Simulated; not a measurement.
# MgLiInAu, r2SCAN: a self-consistent calculation at fixed positions

Program: an electronic-structure code (development build), plane waves with its own PAW datasets. The cell is a known structure type with other elements put in, then strained and with its atoms displaced. It was generated, and needn't be a real material.

## Input

Lengths are in Å, energies in eV and positions fractional. Keys for the starting density, mixing and convergence are left out.

```yaml
crystal:
  lattice:
    - [-0.044125, 3.226045, 3.221857]
    - [3.241577, -0.059773, 3.237504]
    - [3.183738, 3.183853, -0.001934]
  atoms:
    - { symbol: Mg, position: [0.509455, 0.518026, 0.491778] }
    - { symbol: Li, position: [0.784539, 0.745358, 0.731705] }
    - { symbol: In, position: [0.977936, 0.006339, 0.035872] }
    - { symbol: Au, position: [0.25008, 0.224597, 0.198524] }
kpoints:
  mp_grid: { grid: [5, 5, 5], shift: [0.0, 0.0, 0.5] }
magnetization:
  spin_polarized: false
scf:
  occupations: { method: gaussian, width: 0.0556 }
  lower_state_search: "off"
hamiltonian:
  pseudopotentials: { kind: paw }
  xc: r2scan
basis:
  ecutwfc: 500
```

## Result

- Free energy: -20908.1940 eV per cell, -5227.0485 eV per atom (its zero depends on the PAW datasets)
- Energy extrapolated to zero smearing: -20908.1935 eV per cell
- Valence electrons: 45
- k-points at the start of the run: 63
- Spin: not polarised

Electrons near each atom are the smooth valence density's integral over a sphere (radii in Å: Mg 1.40, Li 1.40, In 1.40, Au 1.40). The spheres may overlap, only waves up to 11 Å⁻¹ are summed, and the values aren't ionic charges.

| Atom | Electrons |
|---|---|
| Mg 1 | 9.05 |
| Li 2 | 2.86 |
| In 3 | 11.73 |
| Au 4 | 18.10 |

Long-wave Fourier components of the smooth valence density, as its integral over the cell times exp(-iG·r), in electrons:

| h k l | d, Å | Re | Im |
|---|---|---|---|
| 0 1 0 | 3.785 | 3.45 | -11.1 |
| 1 0 0 | 3.760 | 1.61 | -10.1 |
| 0 0 1 | 3.696 | 5.09 | -13.3 |
| 1 1 1 | 3.693 | -5.40 | 9.91 |
| 1 0 1 | 3.234 | 1.60 | -4.54 |
| 0 1 1 | 3.233 | 2.13 | -8.68 |
| 1 1 0 | 3.231 | 1.01 | -2.07 |
| 1 -1 0 | 2.323 | 22.1 | -0.43 |
| 0 1 -1 | 2.292 | 21.7 | -1.50 |
| 1 2 1 | 2.290 | 20.0 | 2.70 |
| 1 0 -1 | 2.281 | 21.0 | -1.90 |
| 2 1 1 | 2.279 | 20.8 | 2.46 |
| 1 1 2 | 2.251 | 18.7 | 3.78 |
| 1 -1 1 | 1.970 | 0.29 | -6.04 |

This state isn't known to be the ground state.
